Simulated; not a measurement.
# Cr2Al6Ce, r2SCAN: a self-consistent calculation at fixed positions

Program: an electronic-structure code (development build), plane waves with its own PAW datasets. The cell is a known structure type with other elements put in, then strained and with its atoms displaced. It was generated, and needn't be a real material.

## Input

Lengths are in Å, energies in eV and positions fractional. Keys for the starting density, mixing and convergence are left out.

```yaml
crystal:
  lattice:
    - [-0.070674, -0.046448, 3.637357]
    - [3.579693, -4.855779, 1.806224]
    - [3.794476, 4.969431, -1.955684]
  atoms:
    - { symbol: Cr, position: [0.149769, 0.847768, 0.153266] }
    - { symbol: Cr, position: [0.840295, 0.152349, 0.843695] }
    - { symbol: Al, position: [0.344843, 0.891744, 0.534161] }
    - { symbol: Al, position: [0.677302, 0.11832, 0.470648] }
    - { symbol: Al, position: [0.671136, 0.531443, 0.872749] }
    - { symbol: Al, position: [0.334252, 0.45536, 0.115134] }
    - { symbol: Al, position: [0.478809, 0.85645, 0.866203] }
    - { symbol: Al, position: [0.525739, 0.124478, 0.139544] }
    - { symbol: Ce, position: [0.98615, 0.501808, 0.498264] }
kpoints:
  mp_grid: { grid: [5, 3, 3], shift: [0.5, 0.0, 0.5] }
magnetization:
  spin_polarized: false
scf:
  occupations: { method: gaussian, width: 0.0909 }
  lower_state_search: standard
hamiltonian:
  pseudopotentials: { kind: paw }
  xc: r2scan
basis:
  ecutwfc: 500
```

## Result

- Free energy: -16588.4870 eV per cell, -1843.1652 eV per atom (its zero depends on the PAW datasets)
- Energy extrapolated to zero smearing: -16588.4813 eV per cell
- Valence electrons: 58
- k-points at the start of the run: 23
- Spin: not polarised

Electrons near each atom are the smooth valence density's integral over a sphere (radii in Å: Cr 1.40, Al 1.40, Ce 1.40). The spheres may overlap, only waves up to 11 Å⁻¹ are summed, and the values aren't ionic charges.

| Atom | Electrons |
|---|---|
| Cr 1 | 13.75 |
| Cr 2 | 13.75 |
| Al 3 | 2.83 |
| Al 4 | 2.90 |
| Al 5 | 2.90 |
| Al 6 | 2.79 |
| Al 7 | 3.29 |
| Al 8 | 3.31 |
| Ce 9 | 9.52 |

Long-wave Fourier components of the smooth valence density, as its integral over the cell times exp(-iG·r), in electrons:

| h k l | d, Å | Re | Im |
|---|---|---|---|
| 0 0 1 | 5.968 | 6.63 | 0.16 |
| 0 1 0 | 5.802 | 7.19 | 0.00 |
| 0 1 -1 | 4.887 | -0.78 | 0.21 |
| 0 1 1 | 3.684 | 23.5 | 0.11 |
| 1 1 -1 | 3.434 | 14.1 | 0.57 |
| 1 0 0 | 3.379 | 13.4 | 0.96 |
| 1 0 -1 | 3.311 | 14.6 | -0.03 |
| 1 1 0 | 3.210 | 14.6 | 0.17 |
| 0 1 -2 | 3.012 | -21.4 | 0.59 |
| 0 0 2 | 2.984 | -1.59 | -0.05 |
| 0 2 -1 | 2.948 | -21.3 | 0.47 |
| 0 2 0 | 2.901 | -1.17 | -0.05 |
| 1 1 -2 | 2.788 | -11.2 | -0.34 |
| 1 -1 0 | 2.697 | -10.4 | -0.50 |

This state isn't known to be the ground state.
